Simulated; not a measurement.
# Cd2Cl4, PBE: a self-consistent calculation at fixed positions

Program: an electronic-structure code (development build), plane waves with its own PAW datasets. The cell is strained, with displaced atoms. It was generated, and needn't be a real material.

## Input

Lengths are in Å, energies in eV and positions fractional. Keys for the starting density, mixing and convergence are left out.

```yaml
crystal:
  lattice:
    - [5.93545, 3.403435, -0.016844]
    - [-1.955109, 3.362949, -0.003286]
    - [1.968235, 1.122826, 5.982336]
  atoms:
    - { symbol: Cd, position: [0.980397, 0.963201, 0.016664], spin: 0.1667 }
    - { symbol: Cd, position: [0.509285, 0.531311, 0.995701], spin: 0.1667 }
    - { symbol: Cl, position: [0.243566, 0.511249, 0.739943], spin: 0.1667 }
    - { symbol: Cl, position: [0.731873, 0.021929, 0.815588], spin: 0.1667 }
    - { symbol: Cl, position: [0.230356, 0.939969, 0.255317], spin: 0.1667 }
    - { symbol: Cl, position: [0.700422, 0.500821, 0.279415], spin: 0.1667 }
kpoints:
  mp_grid: { grid: [3, 5, 3], shift: [0.5, 0.5, 0.5] }
magnetization:
  spin_polarized: true
scf:
  occupations: { method: fermi_dirac, width: 0.024 }
hamiltonian:
  pseudopotentials: { kind: paw }
  xc: pbe
basis:
  ecutwfc: 420
total_charge: 1.0
```

## Result

- Free energy: -20836.0445 eV per cell, -3472.6741 eV per atom (its zero depends on the PAW datasets)
- Energy extrapolated to zero smearing: -20836.0374 eV per cell
- Valence electrons: 67
- k-points at the start of the run: 23
- Spin: collinear
- Total spin moment of the cell: about 1.0 μB

Electrons near each atom are the smooth valence density's integral over a sphere (radii in Å: Cd 1.40, Cl 1.28). The spheres may overlap, only waves up to 11 Å⁻¹ are summed, and the values aren't ionic charges. The spin moments are the program's own, from other spheres that don't overlap.

| Atom | Electrons | Spin moment, μB |
|---|---|---|
| Cd 1 | 18.46 | 0.02 |
| Cd 2 | 18.57 | 0.02 |
| Cl 3 | 5.99 | 0.29 |
| Cl 4 | 6.20 | 0.07 |
| Cl 5 | 6.04 | 0.23 |
| Cl 6 | 6.05 | 0.23 |

Long-wave Fourier components of the smooth valence density, as its integral over the cell times exp(-iG·r), in electrons:

| h k l | d, Å | Re | Im |
|---|---|---|---|
| 1 0 0 | 6.404 | -1.65 | 2.97 |
| 0 0 1 | 5.988 | 35.8 | -1.81 |
| 1 0 1 | 5.430 | 0.20 | 3.32 |
| 0 1 0 | 3.890 | -0.42 | 7.98 |
| 1 0 -1 | 3.763 | -0.54 | 5.62 |
| 2 0 1 | 3.357 | 25.6 | 0.35 |
| 1 -1 0 | 3.332 | 27.1 | 0.62 |
| 1 1 0 | 3.317 | 30.3 | 2.03 |
| 0 1 -1 | 3.264 | 0.26 | 7.62 |
| 0 1 1 | 3.260 | 4.10 | 3.83 |
| 2 0 0 | 3.202 | 13.2 | -2.53 |
| 1 0 2 | 3.174 | -3.52 | -0.20 |
| 1 -1 1 | 3.171 | 12.7 | -0.13 |
| 1 1 1 | 3.154 | 12.9 | -0.37 |

This state isn't known to be the ground state.
